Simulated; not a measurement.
# KMnF3, B3LYP: a self-consistent calculation at fixed positions

Program: an electronic-structure code (development build), plane waves with its own PAW datasets. The cell is a known structure type with other elements put in, then strained and with its atoms displaced. It was generated, and needn't be a real material.

## Input

Lengths are in Å, energies in eV and positions fractional. Keys for the starting density, mixing and convergence are left out.

```yaml
crystal:
  lattice:
    - [3.892968, 0.025241, 0.053502]
    - [0.025241, 3.849692, 0.050791]
    - [0.053502, 0.050791, 3.936063]
  atoms:
    - { symbol: K, position: [0.528496, 0.481523, 0.516787] }
    - { symbol: Mn, position: [0.961735, 0.97586, 0.03105], spin: 4.5 }
    - { symbol: F, position: [0.549324, 0.96549, 0.01177] }
    - { symbol: F, position: [0.96075, 0.494307, 0.984805] }
    - { symbol: F, position: [0.956416, 0.042885, 0.499677] }
kpoints:
  mp_grid: { grid: [5, 5, 5], shift: [0, 0, 0] }
magnetization:
  spin_polarized: true
scf:
  occupations: { method: fermi_dirac }
hamiltonian:
  pseudopotentials: { kind: paw }
  xc: b3lyp
basis:
  ecutwfc: 420
```

## Result

- Free energy: -7884.0831 eV per cell, -1576.8166 eV per atom (its zero depends on the PAW datasets)
- Energy extrapolated to zero smearing: -7884.0831 eV per cell
- Valence electrons: 45
- k-points at the start of the run: 63
- Spin: collinear
- Total spin moment of the cell: about 5.0 μB

Electrons near each atom are the smooth valence density's integral over a sphere (radii in Å: K 1.40, Mn 1.40, F 0.96). The spheres may overlap, only waves up to 11 Å⁻¹ are summed, and the values aren't ionic charges. The spin moments are the program's own, from other spheres that don't overlap.

| Atom | Electrons | Spin moment, μB |
|---|---|---|
| K 1 | 7.93 | 0.00 |
| Mn 2 | 16.16 | 3.48 |
| F 3 | 6.98 | 0.12 |
| F 4 | 6.86 | 0.10 |
| F 5 | 6.85 | 0.10 |

Long-wave Fourier components of the smooth valence density, as its integral over the cell times exp(-iG·r), in electrons:

| h k l | d, Å | Re | Im |
|---|---|---|---|
| 0 0 1 | 3.934 | 11.5 | -1.51 |
| 1 0 0 | 3.892 | 11.4 | 8.93 |
| 0 1 0 | 3.849 | 11.2 | 0.52 |
| 1 0 1 | 2.805 | 9.48 | 1.45 |
| 0 1 1 | 2.787 | 9.52 | 1.09 |
| 1 1 0 | 2.754 | 8.73 | 2.51 |
| 1 0 -1 | 2.730 | 8.54 | 4.41 |
| 1 -1 0 | 2.720 | 9.00 | 3.79 |
| 0 1 -1 | 2.716 | 8.44 | 7.58 |
| 1 1 1 | 2.297 | -8.65 | 1.34 |
| 1 -1 1 | 2.238 | -6.76 | -0.69 |
| 1 -1 -1 | 2.236 | -7.78 | 2.17 |
| 1 1 -1 | 2.217 | -9.86 | 3.77 |
| 0 0 2 | 1.967 | 21.6 | -3.30 |

This state isn't known to be the ground state.
